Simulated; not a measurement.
# CdSe2, PBE: a self-consistent calculation at fixed positions

Program: an electronic-structure code (development build), plane waves with its own PAW datasets. The cell is a crystal's, with a point defect. It was generated, and needn't be a real material.

## Input

Lengths are in Å, energies in eV and positions fractional. Keys for the starting density, mixing and convergence are left out.

```yaml
crystal:
  lattice:
    - [2.054215, 3.636567, 0.163452]
    - [-2.158878, 3.696994, 0.064359]
    - [0.161582, 0.214469, 6.859597]
  atoms:
    - { symbol: Cd, position: [0.645078, 0.657833, 0.542536] }
    - { symbol: Se, position: [0.283177, 0.31448, 0.403789] }
    - { symbol: Se, position: [0.681095, 0.686712, 0.877414] }
kpoints:
  mp_grid: { grid: [5, 5, 3], shift: [0.5, 0.5, 0.0] }
magnetization:
  spin_polarized: false
scf:
  occupations: { method: fermi_dirac }
  lower_state_search: "off"
hamiltonian:
  pseudopotentials: { kind: paw }
  xc: pbe
basis:
  ecutwfc: 420
```

## Result

- Free energy: -19191.2572 eV per cell, -6397.0857 eV per atom (its zero depends on the PAW datasets)
- Energy extrapolated to zero smearing: -19191.1704 eV per cell
- Valence electrons: 52
- k-points at the start of the run: 38
- Spin: not polarised

Electrons near each atom are the smooth valence density's integral over a sphere (radii in Å: Cd 1.40, Se 1.40). The spheres may overlap, only waves up to 11 Å⁻¹ are summed, and the values aren't ionic charges.

| Atom | Electrons |
|---|---|
| Cd 1 | 18.95 |
| Se 2 | 14.96 |
| Se 3 | 14.77 |

Long-wave Fourier components of the smooth valence density, as its integral over the cell times exp(-iG·r), in electrons:

| h k l | d, Å | Re | Im |
|---|---|---|---|
| 0 0 1 | 6.844 | -19.1 | 6.69 |
| 0 1 0 | 3.698 | -17.8 | 12.6 |
| 1 1 0 | 3.660 | -23.0 | -16.1 |
| 1 0 0 | 3.601 | -16.7 | 10.9 |
| 0 0 2 | 3.422 | 17.0 | 15.2 |
| 1 1 1 | 3.316 | 20.0 | 0.21 |
| 1 0 1 | 3.286 | -9.65 | 1.52 |
| 0 1 -1 | 3.268 | 24.5 | 7.31 |
| 0 1 1 | 3.239 | -8.34 | 2.17 |
| 1 1 -1 | 3.146 | -6.31 | 2.69 |
| 1 0 -1 | 3.095 | 22.7 | 9.84 |
| 1 1 2 | 2.583 | -10.3 | -19.9 |
| 1 0 2 | 2.575 | -2.16 | 2.81 |
| 0 1 -2 | 2.525 | -11.5 | 9.50 |

This state isn't known to be the ground state.
